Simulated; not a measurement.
# Cu2S4SnFe, a composed functional: a self-consistent calculation at fixed positions

Program: an electronic-structure code (development build), plane waves with its own PAW datasets. The cell matches entry 1521529 of the Crystallography Open Database, at 0.993 times its volume per atom. It carries a charge of +2 e.

## Input

Lengths are in Å, energies in eV and positions fractional. Keys for the starting density, mixing and convergence are left out.

```yaml
crystal:
  lattice:
    - [5.40066, 0.0, 0.0]
    - [0.0, 5.40066, 0.0]
    - [0.0, 0.0, 5.40066]
  atoms:
    - { symbol: Cu, position: [0.0, 0.5, 0.5003] }
    - { symbol: Cu, position: [0.5, 0.0, 0.4997] }
    - { symbol: S, position: [0.2552, 0.2551, 0.2554] }
    - { symbol: S, position: [0.2551, 0.7448, 0.7446] }
    - { symbol: S, position: [0.7448, 0.7449, 0.2554] }
    - { symbol: S, position: [0.7449, 0.2552, 0.7446] }
    - { symbol: Sn, position: [0.0, 0.0, 0.0] }
    - { symbol: Fe, position: [0.5, 0.5, 0.0] }
kpoints:
  mp_grid: { grid: [4, 4, 4], shift: [0.5, 0.5, 0.5] }
magnetization:
  spin_polarized: false
scf:
  occupations: { method: cold, width: 0.2465 }
  lower_state_search: "off"
hamiltonian:
  pseudopotentials: { kind: paw }
  xc: { exchange: { pbe: 0.37, rpw86: 0.63 }, correlation: pbe }
total_charge: 2
basis:
  ecutwfc: 420
```

## Result

- Free energy: -27499.9312 eV per cell, -3437.4914 eV per atom (its zero depends on the PAW datasets)
- Energy extrapolated to zero smearing: -27499.9384 eV per cell
- Valence electrons: 90
- k-points at the start of the run: 8
- Spin: not polarised

Electrons near each atom are the smooth valence density's integral over a sphere (radii in Å: Cu 1.40, S 1.32, Sn 1.40, Fe 1.40). The spheres may overlap, only waves up to 11 Å⁻¹ are summed, and the values aren't ionic charges.

| Atom | Electrons |
|---|---|
| Cu 1 | 18.52 |
| Cu 2 | 18.52 |
| S 3 | 5.31 |
| S 4 | 5.31 |
| S 5 | 5.31 |
| S 6 | 5.31 |
| Sn 7 | 12.32 |
| Fe 8 | 15.42 |

Long-wave Fourier components of the smooth valence density, as the integral over the cell of the density times exp(-iG·r), in electrons:

| h k l | d, Å | Re | Im |
|---|---|---|---|
| 0 0 1 | 5.401 | -9.65 | 0.00 |
| 0 1 0 | 5.401 | -3.39 | 0.00 |
| 1 0 0 | 5.401 | -3.39 | 0.00 |
| 0 1 1 | 3.819 | -3.11 | -0.06 |
| 0 1 -1 | 3.819 | -3.11 | 0.06 |
| 1 0 1 | 3.819 | -3.11 | 0.06 |
| 1 0 -1 | 3.819 | -3.11 | -0.06 |
| 1 1 0 | 3.819 | -9.53 | 0.00 |
| 1 -1 0 | 3.819 | -9.53 | 0.00 |
| 1 1 1 | 3.118 | 49.4 | 11.0 |
| 1 1 -1 | 3.118 | 49.4 | -11.0 |
| 1 -1 1 | 3.118 | 49.4 | -11.0 |
| 1 -1 -1 | 3.118 | 49.4 | 11.0 |
| 0 0 2 | 2.700 | 37.3 | 0.00 |

This state isn't known to be the ground state. Spin polarisation was switched off, and a magnetic state may lie much lower.
